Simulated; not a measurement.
# C4O4, PBE: a self-consistent calculation at fixed positions

Program: an electronic-structure code (development build), plane waves with its own PAW datasets. The cell is strained, with displaced atoms. It was generated, and needn't be a real material.

## Input

Lengths are in Å, energies in eV and positions fractional. Keys for the starting density, mixing and convergence are left out.

```yaml
crystal:
  lattice:
    - [5.76152204, 0.00978303, 0.02395957]
    - [0.00978303, 5.84587011, 0.0049608]
    - [0.02395957, 0.0049608, 5.79240738]
  atoms:
    - { symbol: C, position: [0.93697796, 0.96903594, 0.95635015] }
    - { symbol: C, position: [0.53354146, 0.04750395, 0.45305221] }
    - { symbol: C, position: [0.46221146, 0.53847448, 0.03907683] }
    - { symbol: C, position: [0.03261662, 0.47330722, 0.54720014] }
    - { symbol: O, position: [0.07798288, 0.06560789, 0.05398462] }
    - { symbol: O, position: [0.43155199, 0.92801036, 0.57716991] }
    - { symbol: O, position: [0.56102756, 0.44770651, 0.93617928] }
    - { symbol: O, position: [0.93220227, 0.55756401, 0.4339751] }
kpoints:
  mp_grid: { grid: [3, 3, 3], shift: [0.0, 0.0, 0.5] }
magnetization:
  spin_polarized: false
scf:
  occupations: { method: gaussian, width: 0.0267 }
  lower_state_search: "off"
hamiltonian:
  pseudopotentials: { kind: paw }
  xc: pbe
basis:
  ecutwfc: 420
```

## Result

- Free energy: -3263.0575 eV per cell, -407.8822 eV per atom (its zero depends on the PAW datasets)
- Energy extrapolated to zero smearing: -3263.0575 eV per cell
- Valence electrons: 40
- k-points at the start of the run: 14
- Spin: not polarised

Electrons near each atom are the smooth valence density's integral over a sphere (radii in Å: C 1.06, O 0.95). The spheres may overlap, only waves up to 11 Å⁻¹ are summed, and the values aren't ionic charges.

| Atom | Electrons |
|---|---|
| C 1 | 4.66 |
| C 2 | 4.57 |
| C 3 | 5.69 |
| C 4 | 5.51 |
| O 5 | 5.96 |
| O 6 | 5.93 |
| O 7 | 6.33 |
| O 8 | 6.26 |

Long-wave Fourier components of the smooth valence density, as its integral over the cell times exp(-iG·r), in electrons:

| h k l | d, Å | Re | Im |
|---|---|---|---|
| 0 1 0 | 5.846 | -0.51 | 0.29 |
| 0 0 1 | 5.792 | 0.46 | 0.75 |
| 1 0 0 | 5.761 | -0.44 | -0.10 |
| 0 1 1 | 4.118 | -0.02 | -3.94 |
| 0 1 -1 | 4.111 | 0.77 | -4.80 |
| 1 1 0 | 4.110 | -0.20 | -5.24 |
| 1 0 1 | 4.102 | -0.35 | -4.25 |
| 1 -1 0 | 4.097 | 0.05 | -4.20 |
| 1 0 -1 | 4.068 | -0.68 | 3.92 |
| 1 1 1 | 3.363 | 22.7 | 0.84 |
| 1 -1 1 | 3.352 | 22.8 | -0.05 |
| 1 1 -1 | 3.341 | 21.9 | -1.14 |
| 1 -1 -1 | 3.337 | 23.8 | 1.52 |
| 0 2 0 | 2.923 | 19.6 | -0.67 |

This state isn't known to be the ground state.
